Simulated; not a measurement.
# HgCu2I4, PBE: a self-consistent calculation at fixed positions

Program: an electronic-structure code (development build), plane waves with its own PAW datasets. The cell is strained, with displaced atoms. It was generated, and needn't be a real material.

## Input

Lengths are in Å, energies in eV and positions fractional. Keys for the starting density, mixing and convergence are left out.

```yaml
crystal:
  lattice:
    - [6.11699, 0.018352, 0.022168]
    - [0.018352, 6.129203, -0.0676]
    - [0.022368, -0.068211, 6.018585]
  atoms:
    - { symbol: Hg, position: [0.939764, 0.007784, 0.027746] }
    - { symbol: Cu, position: [0.003793, 0.446564, 0.495301] }
    - { symbol: Cu, position: [0.517233, 0.99089, 0.505943] }
    - { symbol: I, position: [0.271413, 0.232716, 0.300283] }
    - { symbol: I, position: [0.233113, 0.73997, 0.740768] }
    - { symbol: I, position: [0.802821, 0.753958, 0.269668] }
    - { symbol: I, position: [0.716817, 0.236409, 0.721976] }
kpoints:
  mp_grid: { grid: [3, 3, 3], shift: [0.5, 0.0, 0.0] }
magnetization:
  spin_polarized: false
scf:
  occupations: { method: fermi_dirac }
  lower_state_search: "off"
hamiltonian:
  pseudopotentials: { kind: paw }
  xc: pbe
basis:
  ecutwfc: 420
```

## Result

- Free energy: -57114.8792 eV per cell, -8159.2685 eV per atom (its zero depends on the PAW datasets)
- Energy extrapolated to zero smearing: -57114.8789 eV per cell
- Valence electrons: 126
- k-points at the start of the run: 14
- Spin: not polarised

Electrons near each atom are the smooth valence density's integral over a sphere (radii in Å: Hg 1.40, Cu 1.40, I 1.40). The spheres may overlap, only waves up to 11 Å⁻¹ are summed, and the values aren't ionic charges.

| Atom | Electrons |
|---|---|
| Hg 1 | 18.82 |
| Cu 2 | 18.59 |
| Cu 3 | 18.71 |
| I 4 | 15.22 |
| I 5 | 15.11 |
| I 6 | 15.38 |
| I 7 | 15.22 |

Long-wave Fourier components of the smooth valence density, as the integral over the cell of the density times exp(-iG·r), in electrons:

| h k l | d, Å | Re | Im |
|---|---|---|---|
| 0 1 0 | 6.128 | 20.8 | -5.50 |
| 1 0 0 | 6.117 | 17.7 | 6.91 |
| 0 0 1 | 6.017 | -27.7 | -2.27 |
| 1 1 0 | 4.343 | -17.3 | 11.6 |
| 0 1 -1 | 4.342 | 13.7 | 10.7 |
| 1 -1 0 | 4.316 | -18.3 | 5.89 |
| 1 0 1 | 4.306 | 15.7 | -2.08 |
| 1 0 -1 | 4.274 | 13.1 | 12.6 |
| 0 1 1 | 4.246 | 13.6 | 4.66 |
| 1 -1 1 | 3.543 | 37.3 | -47.3 |
| 1 1 -1 | 3.539 | 46.0 | -34.1 |
| 1 1 1 | 3.504 | 45.2 | 48.0 |
| 1 -1 -1 | 3.473 | 43.1 | 45.1 |
| 0 2 0 | 3.064 | -1.89 | 4.84 |

This state isn't known to be the ground state.
